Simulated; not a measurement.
# Ag2SmEu, r2SCAN: a self-consistent calculation at fixed positions

Program: an electronic-structure code (development build), plane waves with its own PAW datasets. The cell is a known structure type with other elements put in, then strained and with its atoms displaced. It was generated, and needn't be a real material.

## Input

Lengths are in Å, energies in eV and positions fractional. Keys for the starting density, mixing and convergence are left out.

```yaml
crystal:
  lattice:
    - [0.009625, 3.654931, 3.638971]
    - [3.675299, -0.043768, 3.692363]
    - [3.626951, 3.659976, 0.00458]
  atoms:
    - { symbol: Ag, position: [0.266388, 0.201055, 0.293151] }
    - { symbol: Ag, position: [0.718764, 0.689298, 0.786296] }
    - { symbol: Sm, position: [0.009248, 0.00595, 0.986811] }
    - { symbol: Eu, position: [0.525669, 0.508654, 0.491355] }
kpoints:
  mp_grid: { grid: [4, 4, 4], shift: [0.5, 0.0, 0.0] }
magnetization:
  spin_polarized: false
scf:
  occupations: { method: fermi_dirac }
  lower_state_search: standard
hamiltonian:
  pseudopotentials: { kind: paw }
  xc: r2scan
basis:
  ecutwfc: 500
```

## Result

- Free energy: -32234.4507 eV per cell, -8058.6127 eV per atom (its zero depends on the PAW datasets)
- Energy extrapolated to zero smearing: -32234.3066 eV per cell
- Valence electrons: 71
- k-points at the start of the run: 32
- Spin: not polarised

Electrons near each atom are the smooth valence density's integral over a sphere (radii in Å: Ag 1.40, Sm 1.40, Eu 1.40). The spheres may overlap, only waves up to 11 Å⁻¹ are summed, and the values aren't ionic charges.

| Atom | Electrons |
|---|---|
| Ag 1 | 18.17 |
| Ag 2 | 18.20 |
| Sm 3 | 13.73 |
| Eu 4 | 14.77 |

Long-wave Fourier components of the smooth valence density, as its integral over the cell times exp(-iG·r), in electrons:

| h k l | d, Å | Re | Im |
|---|---|---|---|
| 0 1 0 | 4.286 | -2.03 | -0.14 |
| 1 1 1 | 4.218 | 5.46 | 2.72 |
| 0 0 1 | 4.211 | -1.64 | 0.43 |
| 1 0 0 | 4.203 | -5.41 | 1.09 |
| 1 0 1 | 3.679 | -6.31 | 4.78 |
| 1 1 0 | 3.663 | -4.90 | -14.2 |
| 0 1 1 | 3.646 | -7.09 | -2.26 |
| 0 1 -1 | 2.613 | 34.4 | 10.8 |
| 1 2 1 | 2.605 | 34.9 | 8.02 |
| 1 -1 0 | 2.603 | 37.1 | -7.59 |
| 2 1 1 | 2.579 | 35.7 | 0.75 |
| 1 1 2 | 2.576 | 37.1 | -2.70 |
| 1 0 -1 | 2.564 | 36.3 | 3.62 |
| 1 -1 1 | 2.233 | -3.03 | 2.09 |

This state isn't known to be the ground state.
